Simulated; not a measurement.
# Ag2La2Sb4, PBE: a self-consistent calculation at fixed positions

Program: an electronic-structure code (development build), plane waves with its own PAW datasets. The cell matches entry 1509437 of the Crystallography Open Database, at 1.036 times its volume per atom.

## Input

Lengths are in Å, energies in eV and positions fractional. Keys for the starting density, mixing and convergence are left out.

```yaml
crystal:
  lattice:
    - [4.41009, 0.0, 0.0]
    - [0.0, 4.41009, 0.0]
    - [0.0, 0.0, 10.913431]
  atoms:
    - { symbol: Ag, position: [0.75, 0.25, 0.0] }
    - { symbol: Ag, position: [0.25, 0.75, 0.0] }
    - { symbol: La, position: [0.25, 0.25, 0.7651] }
    - { symbol: La, position: [0.75, 0.75, 0.2349] }
    - { symbol: Sb, position: [0.25, 0.25, 0.322] }
    - { symbol: Sb, position: [0.75, 0.75, 0.678] }
    - { symbol: Sb, position: [0.75, 0.25, 0.5] }
    - { symbol: Sb, position: [0.25, 0.75, 0.5] }
kpoints:
  mp_grid: { grid: [4, 4, 2], shift: [0.5, 0.5, 0.5] }
magnetization:
  spin_polarized: false
scf:
  occupations: { method: fermi_dirac }
  lower_state_search: "off"
hamiltonian:
  pseudopotentials: { kind: paw }
  xc: pbe
basis:
  ecutwfc: 420
```

## Result

- Free energy: -53619.2617 eV per cell, -6702.4077 eV per atom (its zero depends on the PAW datasets)
- Energy extrapolated to zero smearing: -53619.1453 eV per cell
- Valence electrons: 120
- k-points at the start of the run: 3
- Spin: not polarised

Electrons near each atom are the smooth valence density's integral over a sphere (radii in Å: Ag 1.40, La 1.40, Sb 1.40). The spheres may overlap, only waves up to 11 Å⁻¹ are summed, and the values aren't ionic charges.

| Atom | Electrons |
|---|---|
| Ag 1 | 17.94 |
| Ag 2 | 17.94 |
| La 3 | 8.21 |
| La 4 | 8.21 |
| Sb 5 | 13.27 |
| Sb 6 | 13.27 |
| Sb 7 | 13.20 |
| Sb 8 | 13.20 |

Long-wave Fourier components of the smooth valence density, as its integral over the cell times exp(-iG·r), in electrons:

| h k l | d, Å | Re | Im |
|---|---|---|---|
| 0 0 1 | 10.913 | -2.38 | 0.00 |
| 0 0 2 | 5.457 | 27.4 | 0.00 |
| 0 1 1 | 4.089 | -7.79 | 0.00 |
| 0 1 -1 | 4.089 | 7.79 | 0.00 |
| 1 0 1 | 4.089 | -7.79 | 0.00 |
| 1 0 -1 | 4.089 | 7.79 | 0.00 |
| 0 0 3 | 3.638 | 25.3 | 0.00 |
| 0 1 2 | 3.430 | 17.2 | 0.00 |
| 0 1 -2 | 3.430 | -17.2 | 0.00 |
| 1 0 2 | 3.430 | 17.2 | 0.00 |
| 1 0 -2 | 3.430 | -17.2 | 0.00 |
| 1 1 0 | 3.118 | 17.5 | 0.00 |
| 1 -1 0 | 3.118 | -17.5 | 0.00 |
| 1 1 1 | 2.998 | 14.5 | 0.00 |

This state isn't known to be the ground state.
